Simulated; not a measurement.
# Os2As4, a composed functional: a self-consistent calculation at fixed positions

Program: an electronic-structure code (development build), plane waves with its own PAW datasets. The cell is a known structure type with other elements put in, at an estimated volume. It was generated, and needn't be a real material.

## Input

Lengths are in Å, energies in eV and positions fractional. Keys for the starting density, mixing and convergence are left out.

```yaml
crystal:
  lattice:
    - [4.915174, 0.0, 0.0]
    - [0.0, 5.986465, 0.0]
    - [0.0, 0.0, 3.66177]
  atoms:
    - { symbol: Os, position: [0.0, 0.0, 0.0], spin: 2.0 }
    - { symbol: Os, position: [0.5, 0.5, 0.5], spin: -2.0 }
    - { symbol: As, position: [0.2017, 0.3691, 0.0] }
    - { symbol: As, position: [0.7983, 0.6309, 0.0] }
    - { symbol: As, position: [0.7017, 0.1309, 0.5] }
    - { symbol: As, position: [0.2983, 0.8691, 0.5] }
kpoints:
  mp_grid: { grid: [4, 3, 5], shift: [0, 0, 0] }
magnetization:
  spin_polarized: true
scf:
  occupations: { method: fermi_dirac }
hamiltonian:
  pseudopotentials: { kind: paw }
  xc: { exchange: pbe, correlation: pbe, exx: { coeff: 0.341 } }
basis:
  ecutwfc: 420
```

## Result

- Free energy: -42195.8014 eV per cell, -7032.6336 eV per atom (its zero depends on the PAW datasets)
- Energy extrapolated to zero smearing: -42195.7951 eV per cell
- Valence electrons: 92
- k-points at the start of the run: 21
- Spin: collinear
- Total spin moment of the cell: about -0.1 μB

Electrons near each atom are the smooth valence density's integral over a sphere (radii in Å: Os 1.40, As 1.40). The spheres may overlap, only waves up to 11 Å⁻¹ are summed, and the values aren't ionic charges. The spin moments are the program's own, from other spheres that don't overlap.

| Atom | Electrons | Spin moment, μB |
|---|---|---|
| Os 1 | 15.16 | 0.52 |
| Os 2 | 15.15 | -0.59 |
| As 3 | 14.33 | 0.01 |
| As 4 | 14.33 | 0.01 |
| As 5 | 14.33 | -0.02 |
| As 6 | 14.33 | -0.02 |

Long-wave Fourier components of the smooth valence density, as its integral over the cell times exp(-iG·r), in electrons:

| h k l | d, Å | Re | Im |
|---|---|---|---|
| 1 1 0 | 3.799 | 12.9 | 0.00 |
| 1 -1 0 | 3.799 | 12.9 | 0.00 |
| 0 1 1 | 3.124 | -8.93 | 0.00 |
| 0 1 -1 | 3.124 | -8.93 | 0.00 |
| 0 2 0 | 2.993 | 15.0 | 0.00 |
| 1 0 1 | 2.937 | 29.7 | 0.00 |
| 1 0 -1 | 2.937 | 29.7 | 0.00 |
| 1 1 1 | 2.636 | -25.5 | 0.00 |
| 1 1 -1 | 2.636 | -25.5 | 0.00 |
| 1 -1 1 | 2.636 | 25.5 | 0.00 |
| 1 -1 -1 | 2.636 | 25.5 | 0.00 |
| 1 2 0 | 2.557 | 33.8 | 0.00 |
| 1 -2 0 | 2.557 | -33.7 | 0.00 |
| 2 0 0 | 2.458 | -14.2 | 0.00 |

This state isn't known to be the ground state.
